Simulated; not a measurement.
# Ga3Mg3La3, a composed functional: a self-consistent calculation at fixed positions

Program: an electronic-structure code (development build), plane waves with its own PAW datasets. The cell is strained, with displaced atoms. It was generated, and needn't be a real material.

## Input

Lengths are in Å, energies in eV and positions fractional. Keys for the starting density, mixing and convergence are left out.

```yaml
crystal:
  lattice:
    - [7.642037, 0.035246, -0.010301]
    - [-3.790494, 6.601068, -0.021719]
    - [-0.006228, -0.018758, 4.610645]
  atoms:
    - { symbol: Ga, position: [0.30182, 0.659296, 0.472909] }
    - { symbol: Ga, position: [0.688681, 0.330283, 0.459052] }
    - { symbol: Ga, position: [0.016543, 0.015436, 0.993958] }
    - { symbol: Mg, position: [0.276233, 0.013393, 0.534272] }
    - { symbol: Mg, position: [0.763126, 0.768826, 0.504725] }
    - { symbol: Mg, position: [0.982296, 0.24484, 0.490061] }
    - { symbol: La, position: [0.588792, 0.027117, 0.983] }
    - { symbol: La, position: [0.438747, 0.42327, 0.014273] }
    - { symbol: La, position: [0.009157, 0.565465, 0.024823] }
kpoints:
  mp_grid: { grid: [3, 3, 4], shift: [0.5, 0.0, 0.5] }
magnetization:
  spin_polarized: false
scf:
  occupations: { method: fermi_dirac, width: 0.0869 }
  lower_state_search: "off"
hamiltonian:
  pseudopotentials: { kind: paw }
  xc: { exchange: rpw86, correlation: none }
basis:
  ecutwfc: 420
```

## Result

- Free energy: -35749.4769 eV per cell, -3972.1641 eV per atom (its zero depends on the PAW datasets)
- Energy extrapolated to zero smearing: -35749.4362 eV per cell
- Valence electrons: 102
- k-points at the start of the run: 18
- Spin: not polarised

Electrons near each atom are the smooth valence density's integral over a sphere (radii in Å: Ga 1.40, Mg 1.40, La 1.40). The spheres may overlap, only waves up to 11 Å⁻¹ are summed, and the values aren't ionic charges.

| Atom | Electrons |
|---|---|
| Ga 1 | 12.11 |
| Ga 2 | 12.21 |
| Ga 3 | 11.99 |
| Mg 4 | 8.96 |
| Mg 5 | 8.90 |
| Mg 6 | 9.03 |
| La 7 | 8.22 |
| La 8 | 8.19 |
| La 9 | 8.24 |

Long-wave Fourier components of the smooth valence density, as its integral over the cell times exp(-iG·r), in electrons:

| h k l | d, Å | Re | Im |
|---|---|---|---|
| 1 0 0 | 6.645 | 5.13 | 0.46 |
| 0 1 0 | 6.618 | 3.01 | -4.40 |
| 1 -1 0 | 6.592 | -2.97 | -0.26 |
| 0 0 1 | 4.611 | -15.1 | -3.73 |
| 1 1 0 | 3.836 | 16.4 | -4.07 |
| 2 -1 0 | 3.821 | 13.7 | 9.10 |
| 1 -2 0 | 3.806 | 18.1 | -7.64 |
| 1 0 -1 | 3.799 | 3.95 | -1.55 |
| 0 1 -1 | 3.797 | 8.35 | -7.60 |
| 1 -1 1 | 3.781 | 12.4 | 1.98 |
| 1 0 1 | 3.777 | 7.43 | -1.00 |
| 1 -1 -1 | 3.775 | 10.6 | -4.11 |
| 0 1 1 | 3.769 | 6.02 | 4.66 |
| 2 0 0 | 3.322 | -2.37 | 0.89 |

This state isn't known to be the ground state.
